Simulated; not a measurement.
# Ba2V2H2Sn2, PBE +U: a self-consistent calculation at fixed positions

Program: an electronic-structure code (development build), plane waves with its own PAW datasets. The cell is a known structure type with other elements put in, at an estimated volume. It was generated, and needn't be a real material.

## Input

Lengths are in Å, energies in eV and positions fractional. Keys for the starting density, mixing and convergence are left out.

```yaml
crystal:
  lattice:
    - [2.21042266, 3.82856304, 0.0]
    - [-2.21042167, 3.82856304, 5.13744937]
    - [4.42084433, 0.0, 5.13744937]
  atoms:
    - { symbol: Ba, position: [0.0, 0.0, 0.0] }
    - { symbol: Ba, position: [0.5, 0.5, 0.5] }
    - { symbol: V, position: [0.22455, 0.10875, 0.44215], spin: 2.0 }
    - { symbol: V, position: [0.72455, 0.60875, 0.94215], spin: 2.0 }
    - { symbol: H, position: [0.06315, 0.27015, 0.60355] }
    - { symbol: H, position: [0.56315, 0.77015, 0.10355] }
    - { symbol: Sn, position: [0.2788, 0.3879, 0.0545] }
    - { symbol: Sn, position: [0.7788, 0.8879, 0.5545] }
kpoints:
  mp_grid: { grid: [5, 3, 3], shift: [0.5, 0.5, 0.5] }
magnetization:
  spin_polarized: true
  magnetic_field: -269.3
scf:
  occupations: { method: gaussian, width: 0.1684 }
hamiltonian:
  pseudopotentials: { kind: paw }
  xc: pbe
  hubbard:
    projectors: all-electron-ortho-atomic
    sites: [{ species: V, l: d, u_eff: 4.38 }]
basis:
  ecutwfc: 420
```

## Result

- Free energy: -29798.3017 eV per cell, -3724.7877 eV per atom (its zero depends on the PAW datasets)
- Energy extrapolated to zero smearing: -29798.2794 eV per cell
- Valence electrons: 76
- k-points at the start of the run: 23
- Spin: collinear
- Total spin moment of the cell: about -4.3 μB

Electrons near each atom are the smooth valence density's integral over a sphere (radii in Å: Ba 1.40, V 1.40, H 0.66, Sn 1.40). The spheres may overlap, only waves up to 11 Å⁻¹ are summed, and the values aren't ionic charges. The spin moments are the program's own, from other spheres that don't overlap.

| Atom | Electrons | Spin moment, μB |
|---|---|---|
| Ba 1 | 7.42 | 0.03 |
| Ba 2 | 7.42 | 0.03 |
| V 3 | 12.18 | -1.61 |
| V 4 | 12.18 | -1.61 |
| H 5 | 0.73 | 0.01 |
| H 6 | 0.73 | 0.01 |
| Sn 7 | 12.57 | 0.15 |
| Sn 8 | 12.57 | 0.15 |

Long-wave Fourier components of the smooth valence density, as its integral over the cell times exp(-iG·r), in electrons:

| h k l | d, Å | Re | Im |
|---|---|---|---|
| 0 1 1 | 5.137 | -27.6 | 0.11 |
| 1 0 1 | 3.829 | -10.4 | 1.18 |
| 1 1 0 | 3.829 | -10.4 | -1.18 |
| 0 1 -1 | 3.829 | -10.5 | 1.07 |
| 1 0 -1 | 3.070 | 11.6 | -0.29 |
| 1 1 2 | 3.070 | 11.6 | 0.29 |
| 1 2 1 | 3.070 | 33.1 | -0.90 |
| 1 -1 0 | 3.070 | 33.1 | 0.90 |
| 0 0 2 | 3.070 | 33.2 | -1.02 |
| 0 2 0 | 3.070 | 11.7 | 0.31 |
| 0 2 2 | 2.569 | 27.2 | 2.02 |
| 2 1 1 | 2.210 | 28.7 | 0.00 |
| 1 2 -1 | 2.210 | 28.7 | -0.01 |
| 1 -1 2 | 2.210 | 28.7 | 0.01 |

This state isn't known to be the ground state.
